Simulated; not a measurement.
# Mg4O4H4F4, r2SCAN: a self-consistent calculation at fixed positions

Program: an electronic-structure code (development build), plane waves with its own PAW datasets. The cell is a known structure type with other elements put in, at an estimated volume, with no exact symmetry. It was generated, and needn't be a real material.

## Input

Lengths are in Å, energies in eV and positions fractional. Keys for the starting density, mixing and convergence are left out.

```yaml
crystal:
  lattice:
    - [10.1359607, 0.09966787, 0.01828576]
    - [0.0302281, 3.10337616, 0.03198516]
    - [0.00844137, 0.04868077, 4.86442139]
  atoms:
    - { symbol: Mg, position: [0.130205, 0.75213, 0.517167] }
    - { symbol: Mg, position: [0.366289, 0.253317, 0.013449] }
    - { symbol: Mg, position: [0.638216, 0.743411, 0.991193] }
    - { symbol: Mg, position: [0.868095, 0.252569, 0.487328] }
    - { symbol: O, position: [0.453544, 0.742382, 0.776155] }
    - { symbol: O, position: [0.047964, 0.250997, 0.280513] }
    - { symbol: O, position: [0.94885, 0.749881, 0.720723] }
    - { symbol: O, position: [0.548954, 0.247333, 0.221567] }
    - { symbol: H, position: [0.92322, 0.751624, 0.90982] }
    - { symbol: H, position: [0.580803, 0.251085, 0.416176] }
    - { symbol: H, position: [0.423176, 0.748031, 0.585059] }
    - { symbol: H, position: [0.075402, 0.26216, 0.092708] }
    - { symbol: F, position: [0.206483, 0.236659, 0.755618] }
    - { symbol: F, position: [0.294845, 0.750878, 0.253081] }
    - { symbol: F, position: [0.698958, 0.25388, 0.759696] }
    - { symbol: F, position: [0.797441, 0.752063, 0.248764] }
kpoints:
  mp_grid: { grid: [2, 6, 4], shift: [0.5, 0.0, 0.0] }
magnetization:
  spin_polarized: false
scf:
  occupations: { method: fermi_dirac }
  lower_state_search: "off"
hamiltonian:
  pseudopotentials: { kind: paw }
  xc: r2scan
basis:
  ecutwfc: 500
```

## Result

- Free energy: -13302.1493 eV per cell, -831.3843 eV per atom (its zero depends on the PAW datasets)
- Energy extrapolated to zero smearing: -13302.1493 eV per cell
- Valence electrons: 96
- k-points at the start of the run: 24
- Spin: not polarised

Electrons near each atom are the smooth valence density's integral over a sphere (radii in Å: Mg 1.40, O 0.95, H 0.66, F 0.96). The spheres may overlap, only waves up to 11 Å⁻¹ are summed, and the values aren't ionic charges.

| Atom | Electrons |
|---|---|
| Mg 1 | 9.45 |
| Mg 2 | 9.45 |
| Mg 3 | 9.56 |
| Mg 4 | 9.47 |
| O 5 | 5.91 |
| O 6 | 5.95 |
| O 7 | 5.95 |
| O 8 | 5.89 |
| H 9 | 1.08 |
| H 10 | 0.96 |
| H 11 | 1.01 |
| H 12 | 1.08 |
| F 13 | 6.78 |
| F 14 | 6.78 |
| F 15 | 6.78 |
| F 16 | 6.78 |

Long-wave Fourier components of the smooth valence density, as its integral over the cell times exp(-iG·r), in electrons:

| h k l | d, Å | Re | Im |
|---|---|---|---|
| 1 0 0 | 10.134 | 0.15 | 0.33 |
| 2 0 0 | 5.067 | -5.17 | -0.07 |
| 0 0 1 | 4.864 | 0.37 | 0.00 |
| 1 0 1 | 4.390 | -23.1 | 0.28 |
| 1 0 -1 | 4.379 | -23.5 | 0.59 |
| 2 0 1 | 3.515 | 1.70 | -0.28 |
| 2 0 -1 | 3.503 | -4.61 | -0.49 |
| 3 0 0 | 3.378 | 0.93 | 0.49 |
| 0 1 0 | 3.103 | -0.24 | 0.02 |
| 1 1 0 | 2.983 | 0.14 | -0.20 |
| 1 -1 0 | 2.950 | 0.95 | -1.18 |
| 3 0 1 | 2.779 | 20.2 | -0.45 |
| 3 0 -1 | 2.770 | 20.8 | -0.35 |
| 2 1 0 | 2.669 | 3.76 | -0.63 |

This state isn't known to be the ground state.
